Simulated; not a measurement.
# Mn2P2Li2, r2SCAN: a self-consistent calculation at fixed positions

Program: an electronic-structure code (development build), plane waves with its own PAW datasets. The cell is a slab in vacuum. It was generated, and needn't be a real material.

## Input

Lengths are in Å, energies in eV and positions fractional. Keys for the starting density, mixing and convergence are left out.

```yaml
crystal:
  lattice:
    - [4.05594, 0.0, 0.0]
    - [0.03816, -4.018827, 0.0]
    - [0.0, 0.0, 21.66031546]
  atoms:
    - { symbol: Mn, position: [0.897262, 0.994252, 0.60757728], spin: 4.5 }
    - { symbol: Mn, position: [0.464339, 0.477357, 0.60160588], spin: -4.5 }
    - { symbol: P, position: [0.434422, 0.070785, 0.53654835] }
    - { symbol: P, position: [0.017571, 0.536588, 0.39242273] }
    - { symbol: Li, position: [0.992132, 0.964048, 0.46343576] }
    - { symbol: Li, position: [0.487027, 0.471213, 0.45151753] }
kpoints:
  mp_grid: { grid: [5, 5, 1], shift: [0.5, 0.5, 0.0] }
magnetization:
  spin_polarized: true
scf:
  occupations: { method: fermi_dirac }
hamiltonian:
  pseudopotentials: { kind: paw }
  xc: r2scan
efield:
  axis: 3
  dipole_correction: true
basis:
  ecutwfc: 500
```

## Result

- Free energy: -9734.6130 eV per cell, -1622.4355 eV per atom (its zero depends on the PAW datasets)
- Energy extrapolated to zero smearing: -9734.5740 eV per cell
- Valence electrons: 46
- k-points at the start of the run: 13
- Spin: collinear
- Total spin moment of the cell: about 2.1 μB

Electrons near each atom are the smooth valence density's integral over a sphere (radii in Å: Mn 1.40, P 1.39, Li 1.40). The spheres may overlap, only waves up to 11 Å⁻¹ are summed, and the values aren't ionic charges. The spin moments are the program's own, from other spheres that don't overlap.

| Atom | Electrons | Spin moment, μB |
|---|---|---|
| Mn 1 | 13.96 | 4.09 |
| Mn 2 | 14.19 | -3.67 |
| P 3 | 4.78 | 0.05 |
| P 4 | 4.10 | 0.75 |
| Li 5 | 2.86 | 0.03 |
| Li 6 | 2.89 | 0.05 |

Long-wave Fourier components of the smooth valence density, as its integral over the cell times exp(-iG·r), in electrons:

| h k l | d, Å | Re | Im |
|---|---|---|---|
| 0 0 1 | 21.660 | -37.8 | 14.6 |
| 0 0 2 | 10.830 | 17.3 | -22.6 |
| 0 0 3 | 7.220 | 5.75 | 20.6 |
| 0 0 4 | 5.415 | -21.5 | -10.0 |
| 0 0 5 | 4.332 | 25.0 | -4.09 |
| 1 0 0 | 4.056 | -2.02 | 3.00 |
| 0 1 0 | 4.019 | -0.06 | -1.83 |
| 1 0 1 | 3.986 | -0.62 | -5.13 |
| 1 0 -1 | 3.986 | 5.21 | 1.07 |
| 0 1 1 | 3.951 | 1.18 | 4.41 |
| 0 1 -1 | 3.951 | -1.63 | -1.06 |
| 1 0 2 | 3.798 | 1.55 | 4.79 |
| 1 0 -2 | 3.798 | -7.05 | -5.49 |
| 0 1 2 | 3.768 | -1.36 | -5.27 |

This state isn't known to be the ground state.
